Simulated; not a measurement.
# Zr4As8, a composed functional: a self-consistent calculation at fixed positions

Program: an electronic-structure code (development build), plane waves with its own PAW datasets. The cell is disordered. It was generated, and needn't be a real material.

## Input

Lengths are in Å, energies in eV and positions fractional. Keys for the starting density, mixing and convergence are left out.

```yaml
crystal:
  lattice:
    - [5.862022, -0.032856, 1.353312]
    - [-1.226588, 6.245897, -0.685113]
    - [-0.565266, -0.046106, 6.334783]
  atoms:
    - { symbol: Zr, position: [0.200573, 0.183626, 0.236833] }
    - { symbol: Zr, position: [0.222866, 0.1266, 0.732475] }
    - { symbol: Zr, position: [0.629692, 0.502046, 0.844314] }
    - { symbol: Zr, position: [0.780845, 0.591897, 0.361183] }
    - { symbol: As, position: [0.587362, 0.867777, 0.157884] }
    - { symbol: As, position: [0.972925, 0.821049, 0.003861] }
    - { symbol: As, position: [0.23383, 0.802799, 0.404664] }
    - { symbol: As, position: [0.105869, 0.503676, 0.635884] }
    - { symbol: As, position: [0.526754, 0.840144, 0.649797] }
    - { symbol: As, position: [0.62235, 0.159539, 0.441763] }
    - { symbol: As, position: [0.757908, 0.112142, 0.877847] }
    - { symbol: As, position: [0.215668, 0.576854, 0.068562] }
kpoints:
  mp_grid: { grid: [3, 3, 3], shift: [0.0, 0.5, 0.0] }
magnetization:
  spin_polarized: false
scf:
  occupations: { method: fermi_dirac }
  lower_state_search: "off"
hamiltonian:
  pseudopotentials: { kind: paw }
  xc: { exchange: rpbe, correlation: vwn5 }
basis:
  ecutwfc: 420
```

## Result

- Free energy: -56133.2781 eV per cell, -4677.7732 eV per atom (its zero depends on the PAW datasets)
- Energy extrapolated to zero smearing: -56133.1307 eV per cell
- Valence electrons: 168
- k-points at the start of the run: 14
- Spin: not polarised

Electrons near each atom are the smooth valence density's integral over a sphere (radii in Å: Zr 1.40, As 1.40). The spheres may overlap, only waves up to 11 Å⁻¹ are summed, and the values aren't ionic charges.

| Atom | Electrons |
|---|---|
| Zr 1 | 9.96 |
| Zr 2 | 10.13 |
| Zr 3 | 10.08 |
| Zr 4 | 10.06 |
| As 5 | 14.48 |
| As 6 | 14.44 |
| As 7 | 14.57 |
| As 8 | 14.17 |
| As 9 | 14.42 |
| As 10 | 14.31 |
| As 11 | 14.26 |
| As 12 | 14.29 |

Long-wave Fourier components of the smooth valence density, as its integral over the cell times exp(-iG·r), in electrons:

| h k l | d, Å | Re | Im |
|---|---|---|---|
| 0 0 1 | 6.285 | 1.18 | 1.46 |
| 0 1 0 | 6.236 | 11.3 | 22.0 |
| 1 0 0 | 5.832 | -5.74 | -2.70 |
| 1 -1 0 | 4.778 | -24.1 | 12.1 |
| 0 1 -1 | 4.588 | -11.1 | 10.2 |
| 1 0 1 | 4.556 | 6.63 | 8.34 |
| 0 1 1 | 4.281 | 12.4 | 2.78 |
| 1 -1 1 | 4.115 | 14.9 | 9.45 |
| 1 0 -1 | 4.040 | 18.7 | 6.71 |
| 1 1 0 | 3.880 | -10.4 | 12.8 |
| 1 -1 -1 | 3.553 | 29.9 | 8.50 |
| 1 1 1 | 3.357 | 11.7 | 18.9 |
| 1 1 -1 | 3.248 | 7.93 | 14.5 |
| 0 0 2 | 3.142 | 4.73 | -1.53 |

This state isn't known to be the ground state.
